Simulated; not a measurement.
# O2Cs2Hg, PBE: a self-consistent calculation at fixed positions

Program: an electronic-structure code (development build), plane waves with its own PAW datasets. The cell is a known structure type with other elements put in, then strained and with its atoms displaced. It was generated, and needn't be a real material.

## Input

Lengths are in Å, energies in eV and positions fractional. Keys for the starting density, mixing and convergence are left out.

```yaml
crystal:
  lattice:
    - [0.035992, 4.236303, 0.014182]
    - [4.157346, 0.035992, 0.066014]
    - [1.983263, 2.111784, -6.973028]
  atoms:
    - { symbol: O, position: [0.131374, 0.139051, 0.716433] }
    - { symbol: O, position: [0.865953, 0.85651, 0.274311] }
    - { symbol: Cs, position: [0.343511, 0.319251, 0.324026] }
    - { symbol: Cs, position: [0.67133, 0.656966, 0.673191] }
    - { symbol: Hg, position: [0.993966, 0.996095, 0.997878] }
kpoints:
  mp_grid: { grid: [5, 5, 3], shift: [0.5, 0.0, 0.0] }
magnetization:
  spin_polarized: false
scf:
  occupations: { method: fermi_dirac }
  lower_state_search: "off"
hamiltonian:
  pseudopotentials: { kind: paw }
  xc: pbe
basis:
  ecutwfc: 420
```

## Result

- Free energy: -26289.6795 eV per cell, -5257.9359 eV per atom (its zero depends on the PAW datasets)
- Energy extrapolated to zero smearing: -26289.6795 eV per cell
- Valence electrons: 50
- k-points at the start of the run: 38
- Spin: not polarised

Electrons near each atom are the smooth valence density's integral over a sphere (radii in Å: O 0.95, Cs 1.40, Hg 1.40). The spheres may overlap, only waves up to 11 Å⁻¹ are summed, and the values aren't ionic charges.

| Atom | Electrons |
|---|---|
| O 1 | 5.60 |
| O 2 | 5.62 |
| Cs 3 | 6.74 |
| Cs 4 | 6.74 |
| Hg 5 | 18.93 |

Long-wave Fourier components of the smooth valence density, as the integral over the cell of the density times exp(-iG·r), in electrons:

| h k l | d, Å | Re | Im |
|---|---|---|---|
| 0 0 1 | 7.010 | 9.37 | 0.13 |
| 1 0 0 | 4.062 | 17.3 | 0.86 |
| 1 0 1 | 4.048 | 16.5 | 1.21 |
| 0 1 0 | 4.019 | 17.1 | 0.12 |
| 0 1 1 | 3.950 | 16.6 | 0.44 |
| 0 0 2 | 3.505 | -0.20 | -0.26 |
| 0 1 -1 | 3.156 | 11.3 | 0.69 |
| 1 0 -1 | 3.149 | 11.5 | 0.12 |
| 1 0 2 | 3.129 | 11.0 | 0.10 |
| 0 1 2 | 3.057 | 10.8 | 0.64 |
| 1 1 1 | 2.992 | 27.3 | 1.62 |
| 1 -1 0 | 2.941 | 26.8 | -0.58 |
| 1 1 0 | 2.780 | 7.80 | 0.63 |
| 1 -1 1 | 2.730 | 7.12 | 0.52 |

This state isn't known to be the ground state.
